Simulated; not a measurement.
# Ag3FeSe4, PBEsol with spin-orbit coupling: a self-consistent calculation at fixed positions

Program: an electronic-structure code (development build), plane waves with its own PAW datasets. The cell is a known structure type with other elements put in, then strained and with its atoms displaced. It was generated, and needn't be a real material.

## Input

Lengths are in Å, energies in eV and positions fractional. Keys for the starting density, mixing and convergence are left out.

```yaml
crystal:
  lattice:
    - [5.706128, -0.023483, 0.002724]
    - [-0.023483, 5.593065, 0.04345]
    - [0.002724, 0.04345, 5.708392]
  atoms:
    - { symbol: Ag, position: [0.005967, 0.501796, 0.495184] }
    - { symbol: Ag, position: [0.511459, 0.00787, 0.49523] }
    - { symbol: Ag, position: [0.480862, 0.51434, 0.010416] }
    - { symbol: Fe, position: [0.516256, 0.507549, 0.493578] }
    - { symbol: Se, position: [0.240539, 0.265824, 0.258728] }
    - { symbol: Se, position: [0.256831, 0.762268, 0.739196] }
    - { symbol: Se, position: [0.728077, 0.71912, 0.241949] }
    - { symbol: Se, position: [0.761527, 0.248471, 0.741033] }
kpoints:
  mp_grid: { grid: [3, 3, 3], shift: [0.5, 0.0, 0.5] }
magnetization:
  noncollinear: true
  spin_orbit: true
scf:
  occupations: { method: gaussian, width: 0.0214 }
hamiltonian:
  pseudopotentials: { kind: paw_fr }
  xc: pbesol
basis:
  ecutwfc: 420
```

## Result

- Free energy: -48718.2945 eV per cell, -6089.7868 eV per atom (its zero depends on the PAW datasets)
- Energy extrapolated to zero smearing: -48718.2932 eV per cell
- Valence electrons: 137
- k-points at the start of the run: 14
- Spin: spinor wavefunctions, with every site's spin moment under 0.01 μB

Electrons near each atom are the smooth valence density's integral over a sphere (radii in Å: Ag 1.40, Fe 1.40, Se 1.40). The spheres may overlap, only waves up to 11 Å⁻¹ are summed, and the values aren't ionic charges.

| Atom | Electrons |
|---|---|
| Ag 1 | 18.45 |
| Ag 2 | 18.37 |
| Ag 3 | 18.45 |
| Fe 4 | 15.90 |
| Se 5 | 15.21 |
| Se 6 | 15.14 |
| Se 7 | 15.40 |
| Se 8 | 15.09 |

Long-wave Fourier components of the smooth valence density, as its integral over the cell times exp(-iG·r), in electrons:

| h k l | d, Å | Re | Im |
|---|---|---|---|
| 0 0 1 | 5.708 | -33.0 | -2.66 |
| 1 0 0 | 5.706 | -31.6 | -0.11 |
| 0 1 0 | 5.592 | -33.8 | 1.28 |
| 1 0 1 | 4.037 | -2.11 | 0.69 |
| 1 0 -1 | 4.033 | -1.83 | -5.03 |
| 0 1 1 | 4.026 | -1.95 | 8.76 |
| 1 -1 0 | 4.011 | -2.36 | 5.01 |
| 1 1 0 | 3.978 | -1.26 | -4.90 |
| 0 1 -1 | 3.964 | -1.84 | -3.83 |
| 1 -1 -1 | 3.298 | 28.4 | 48.8 |
| 1 1 1 | 3.281 | 25.6 | 44.2 |
| 1 -1 1 | 3.266 | 29.8 | -43.3 |
| 1 1 -1 | 3.246 | 27.7 | -44.2 |
| 0 0 2 | 2.854 | 5.55 | -1.73 |

A later search on this cell and these settings reached a state 80 meV per atom lower, so the state above isn't the ground state.
